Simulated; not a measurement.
# ScFAg2, a composed functional: a self-consistent calculation at fixed positions

Program: an electronic-structure code (development build), plane waves with its own PAW datasets. The cell is a known structure type with other elements put in, at an estimated volume, with no exact symmetry. It was generated, and needn't be a real material.

## Input

Lengths are in Å, energies in eV and positions fractional. Keys for the starting density, mixing and convergence are left out.

```yaml
crystal:
  lattice:
    - [0.02361727, 3.12492203, 3.15939263]
    - [3.04185017, 0.03514056, 3.14786835]
    - [3.03886662, 3.1104152, 0.0381241]
  atoms:
    - { symbol: Sc, position: [0.502472, 0.451345, 0.529846] }
    - { symbol: F, position: [0.941991, 0.916219, 0.081181] }
    - { symbol: Ag, position: [0.315673, 0.19473, 0.231366] }
    - { symbol: Ag, position: [0.823743, 0.716882, 0.733279] }
kpoints:
  mp_grid: { grid: [5, 5, 5], shift: [0.0, 0.0, 0.5] }
magnetization:
  spin_polarized: false
scf:
  occupations: { method: gaussian, width: 0.272 }
  lower_state_search: "off"
hamiltonian:
  pseudopotentials: { kind: paw }
  xc:
    exchange: { pbe: { weight: 1.0, kappa: 0.866, mu: 0.1157 } }
    correlation: pbe
basis:
  ecutwfc: 420
```

## Result

- Free energy: -17915.8039 eV per cell, -4478.9510 eV per atom (its zero depends on the PAW datasets)
- Energy extrapolated to zero smearing: -17915.7882 eV per cell
- Valence electrons: 56
- k-points at the start of the run: 63
- Spin: not polarised

Electrons near each atom are the smooth valence density's integral over a sphere (radii in Å: Sc 1.40, F 0.96, Ag 1.40). The spheres may overlap, only waves up to 11 Å⁻¹ are summed, and the values aren't ionic charges.

| Atom | Electrons |
|---|---|
| Sc 1 | 9.86 |
| F 2 | 6.62 |
| Ag 3 | 18.27 |
| Ag 4 | 18.26 |

Long-wave Fourier components of the smooth valence density, as its integral over the cell times exp(-iG·r), in electrons:

| h k l | d, Å | Re | Im |
|---|---|---|---|
| 1 1 1 | 3.601 | -4.60 | 1.56 |
| 1 0 0 | 3.564 | -1.03 | 1.86 |
| 0 1 0 | 3.548 | 0.10 | 1.30 |
| 0 0 1 | 3.543 | -1.74 | -1.48 |
| 1 1 0 | 3.134 | -15.8 | 10.2 |
| 1 0 1 | 3.100 | -12.6 | 6.15 |
| 0 1 1 | 3.028 | -11.6 | -8.72 |
| 2 1 1 | 2.222 | 24.6 | -5.44 |
| 1 2 1 | 2.187 | 24.8 | 9.39 |
| 0 1 -1 | 2.187 | 24.6 | 8.97 |
| 1 1 2 | 2.173 | 27.2 | 0.20 |
| 1 0 -1 | 2.169 | 23.0 | -5.57 |
| 1 -1 0 | 2.159 | 22.3 | -14.2 |
| 2 2 1 | 1.896 | 0.60 | 1.42 |

This state isn't known to be the ground state.
